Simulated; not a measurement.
# Os4S8, r2SCAN: a self-consistent calculation at fixed positions

Program: an electronic-structure code (development build), plane waves with its own PAW datasets. The cell is a known structure type with other elements put in, then strained and with its atoms displaced. It was generated, and needn't be a real material.

## Input

Lengths are in Å, energies in eV and positions fractional. Keys for the starting density, mixing and convergence are left out.

```yaml
crystal:
  lattice:
    - [5.565712, -0.260138, 0.059698]
    - [-0.260138, 5.816165, -0.091135]
    - [0.059698, -0.091135, 5.523573]
  atoms:
    - { symbol: Os, position: [0.042965, 0.039743, 0.960325] }
    - { symbol: Os, position: [0.494438, 0.988943, 0.474261] }
    - { symbol: Os, position: [0.532788, 0.499692, 0.003665] }
    - { symbol: Os, position: [0.037199, 0.493085, 0.517486] }
    - { symbol: S, position: [0.379332, 0.408977, 0.352463] }
    - { symbol: S, position: [0.156531, 0.649663, 0.895256] }
    - { symbol: S, position: [0.843337, 0.087567, 0.681088] }
    - { symbol: S, position: [0.60012, 0.880482, 0.110355] }
    - { symbol: S, position: [0.619334, 0.573256, 0.637681] }
    - { symbol: S, position: [0.887088, 0.401762, 0.098339] }
    - { symbol: S, position: [0.142001, 0.824262, 0.397173] }
    - { symbol: S, position: [0.367668, 0.101152, 0.854105] }
kpoints:
  mp_grid: { grid: [3, 3, 3], shift: [0.0, 0.5, 0.5] }
magnetization:
  spin_polarized: false
scf:
  occupations: { method: fermi_dirac }
  lower_state_search: "off"
hamiltonian:
  pseudopotentials: { kind: paw }
  xc: r2scan
basis:
  ecutwfc: 500
```

## Result

- Free energy: -52833.2155 eV per cell, -4402.7680 eV per atom (its zero depends on the PAW datasets)
- Energy extrapolated to zero smearing: -52833.1715 eV per cell
- Valence electrons: 112
- k-points at the start of the run: 14
- Spin: not polarised

Electrons near each atom are the smooth valence density's integral over a sphere (radii in Å: Os 1.40, S 1.32). The spheres may overlap, only waves up to 11 Å⁻¹ are summed, and the values aren't ionic charges.

| Atom | Electrons |
|---|---|
| Os 1 | 15.94 |
| Os 2 | 15.40 |
| Os 3 | 15.74 |
| Os 4 | 15.41 |
| S 5 | 5.95 |
| S 6 | 5.65 |
| S 7 | 6.12 |
| S 8 | 5.81 |
| S 9 | 5.79 |
| S 10 | 5.71 |
| S 11 | 5.98 |
| S 12 | 6.47 |

Long-wave Fourier components of the smooth valence density, as the integral over the cell of the density times exp(-iG·r), in electrons:

| h k l | d, Å | Re | Im |
|---|---|---|---|
| 0 1 0 | 5.796 | -1.79 | -0.20 |
| 1 0 0 | 5.548 | -2.61 | -5.69 |
| 0 0 1 | 5.521 | 2.12 | 4.41 |
| 1 -1 0 | 4.203 | -2.51 | 0.64 |
| 0 1 -1 | 4.060 | -1.74 | -6.47 |
| 1 0 1 | 3.952 | -0.23 | 9.08 |
| 0 1 1 | 3.937 | 2.59 | -0.81 |
| 1 0 -1 | 3.876 | 0.84 | -3.24 |
| 1 1 0 | 3.837 | 0.68 | -5.75 |
| 1 -1 1 | 3.405 | 32.0 | -0.21 |
| 1 -1 -1 | 3.286 | 30.2 | -7.39 |
| 1 1 -1 | 3.161 | 27.0 | -12.9 |
| 1 1 1 | 3.141 | 29.5 | -5.16 |
| 0 2 0 | 2.898 | 37.0 | -2.15 |

This state isn't known to be the ground state.
